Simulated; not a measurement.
# SeSb, PBE: a self-consistent calculation at fixed positions

Program: an electronic-structure code (development build), plane waves with its own PAW datasets. The cell is a known structure type with other elements put in, at an estimated volume. It was generated, and needn't be a real material.

## Input

Lengths are in Å, energies in eV and positions fractional. Keys for the starting density, mixing and convergence are left out.

```yaml
crystal:
  lattice:
    - [0.0, 3.235855, 3.235855]
    - [3.235855, 0.0, 3.235855]
    - [3.235855, 3.235855, 0.0]
  atoms:
    - { symbol: Se, position: [0.0, 0.0, 0.0] }
    - { symbol: Sb, position: [0.25, 0.25, 0.25] }
kpoints:
  mp_grid: { grid: [5, 5, 5], shift: [0.0, 0.0, 0.0] }
magnetization:
  spin_polarized: false
scf:
  occupations: { method: fermi_dirac }
  lower_state_search: "off"
hamiltonian:
  pseudopotentials: { kind: paw }
  xc: pbe
basis:
  ecutwfc: 420
```

## Result

- Free energy: -11953.0482 eV per cell, -5976.5241 eV per atom (its zero depends on the PAW datasets)
- Energy extrapolated to zero smearing: -11953.0262 eV per cell
- Valence electrons: 31
- k-points at the start of the run: 10
- Spin: not polarised

Electrons near each atom are the smooth valence density's integral over a sphere (radii in Å: Se 1.40, Sb 1.40). The spheres may overlap, only waves up to 11 Å⁻¹ are summed, and the values aren't ionic charges.

| Atom | Electrons |
|---|---|
| Se 1 | 14.89 |
| Sb 2 | 12.93 |

Long-wave Fourier components of the smooth valence density, as its integral over the cell times exp(-iG·r), in electrons:

| h k l | d, Å | Re | Im |
|---|---|---|---|
| 0 0 1 | 3.736 | 12.3 | -10.3 |
| 0 1 0 | 3.736 | 12.3 | -10.3 |
| 1 0 0 | 3.736 | 12.3 | -10.3 |
| 1 1 1 | 3.736 | 12.3 | 10.3 |
| 0 1 1 | 3.236 | 2.01 | 0.00 |
| 1 0 1 | 3.236 | 2.01 | 0.00 |
| 1 1 0 | 3.236 | 2.01 | 0.00 |
| 1 2 1 | 2.288 | 15.7 | 0.00 |
| 2 1 1 | 2.288 | 15.7 | 0.00 |
| 0 1 -1 | 2.288 | 15.7 | 0.00 |
| 1 0 -1 | 2.288 | 15.7 | 0.00 |
| 1 1 2 | 2.288 | 15.7 | 0.00 |
| 1 -1 0 | 2.288 | 15.7 | 0.00 |
| 2 2 1 | 1.951 | 7.55 | -5.69 |

This state isn't known to be the ground state.
